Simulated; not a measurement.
# Mo4Se8In, a composed functional: a self-consistent calculation at fixed positions

Program: an electronic-structure code (development build), plane waves with its own PAW datasets. The cell is a slab in vacuum. It was generated, and needn't be a real material.

## Input

Lengths are in Å, energies in eV and positions fractional. Keys for the starting density, mixing and convergence are left out.

```yaml
crystal:
  lattice:
    - [7.111758, 0.0, 0.0]
    - [3.218742, 6.169075, 0.0]
    - [0.0, 0.0, 22.31098239]
  atoms:
    - { symbol: Mo, position: [0.536276, 0.604102, 0.48320486] }
    - { symbol: Mo, position: [0.542718, 0.000577, 0.49291034] }
    - { symbol: Mo, position: [0.661619, 0.686988, 0.61902171] }
    - { symbol: Mo, position: [0.960591, 0.595169, 0.48361283] }
    - { symbol: Se, position: [0.893288, 0.850161, 0.55400053] }
    - { symbol: Se, position: [0.845109, 0.3366, 0.55240342] }
    - { symbol: Se, position: [0.691453, 0.712767, 0.39947153] }
    - { symbol: Se, position: [0.28312, 0.873658, 0.56449285] }
    - { symbol: Se, position: [0.234545, 0.190999, 0.41771352] }
    - { symbol: Se, position: [0.219012, 0.654848, 0.40928848] }
    - { symbol: Se, position: [0.405127, 0.30095, 0.54392425] }
    - { symbol: Se, position: [0.64735, 0.236657, 0.41016096] }
    - { symbol: In, position: [0.069216, 0.995078, 0.38097829] }
kpoints:
  mp_grid: { grid: [3, 3, 1], shift: [0.5, 0.5, 0.0] }
magnetization:
  spin_polarized: false
scf:
  occupations: { method: fermi_dirac }
  lower_state_search: "off"
hamiltonian:
  pseudopotentials: { kind: paw }
  xc: { exchange: { rpbe: 0.23, b88: 0.77 }, correlation: lyp }
efield:
  axis: 3
  dipole_correction: true
  amplitude: 0.171
basis:
  ecutwfc: 420
```

## Result

- Free energy: -69309.2046 eV per cell, -5331.4773 eV per atom (its zero depends on the PAW datasets)
- Energy extrapolated to zero smearing: -69309.0124 eV per cell
- Valence electrons: 197
- k-points at the start of the run: 5
- Spin: not polarised

Electrons near each atom are the smooth valence density's integral over a sphere (radii in Å: Mo 1.40, Se 1.40, In 1.40). The spheres may overlap, only waves up to 11 Å⁻¹ are summed, and the values aren't ionic charges.

| Atom | Electrons |
|---|---|
| Mo 1 | 12.56 |
| Mo 2 | 12.83 |
| Mo 3 | 12.29 |
| Mo 4 | 12.67 |
| Se 5 | 15.27 |
| Se 6 | 14.98 |
| Se 7 | 15.11 |
| Se 8 | 14.96 |
| Se 9 | 15.20 |
| Se 10 | 15.35 |
| Se 11 | 15.26 |
| Se 12 | 14.93 |
| In 13 | 11.83 |

Long-wave Fourier components of the smooth valence density, as its integral over the cell times exp(-iG·r), in electrons:

| h k l | d, Å | Re | Im |
|---|---|---|---|
| 0 0 1 | 22.311 | -174 | -16.2 |
| 0 0 2 | 11.155 | 115 | 23.4 |
| 0 0 3 | 7.437 | -44.1 | -17.1 |
| 1 0 0 | 6.305 | -13.1 | 9.33 |
| 0 1 0 | 6.169 | 0.64 | 19.0 |
| 1 0 1 | 6.067 | 3.79 | -10.8 |
| 1 0 -1 | 6.067 | 21.4 | -4.87 |
| 1 1 0 | 6.014 | -6.16 | -7.39 |
| 0 1 1 | 5.946 | -4.89 | -17.7 |
| 0 1 -1 | 5.946 | 6.13 | -12.2 |
| 1 1 1 | 5.807 | 13.2 | -0.45 |
| 1 1 -1 | 5.807 | 0.87 | 8.52 |
| 0 0 4 | 5.578 | -14.0 | -0.92 |
| 1 0 2 | 5.489 | 1.89 | 6.68 |

This state isn't known to be the ground state.
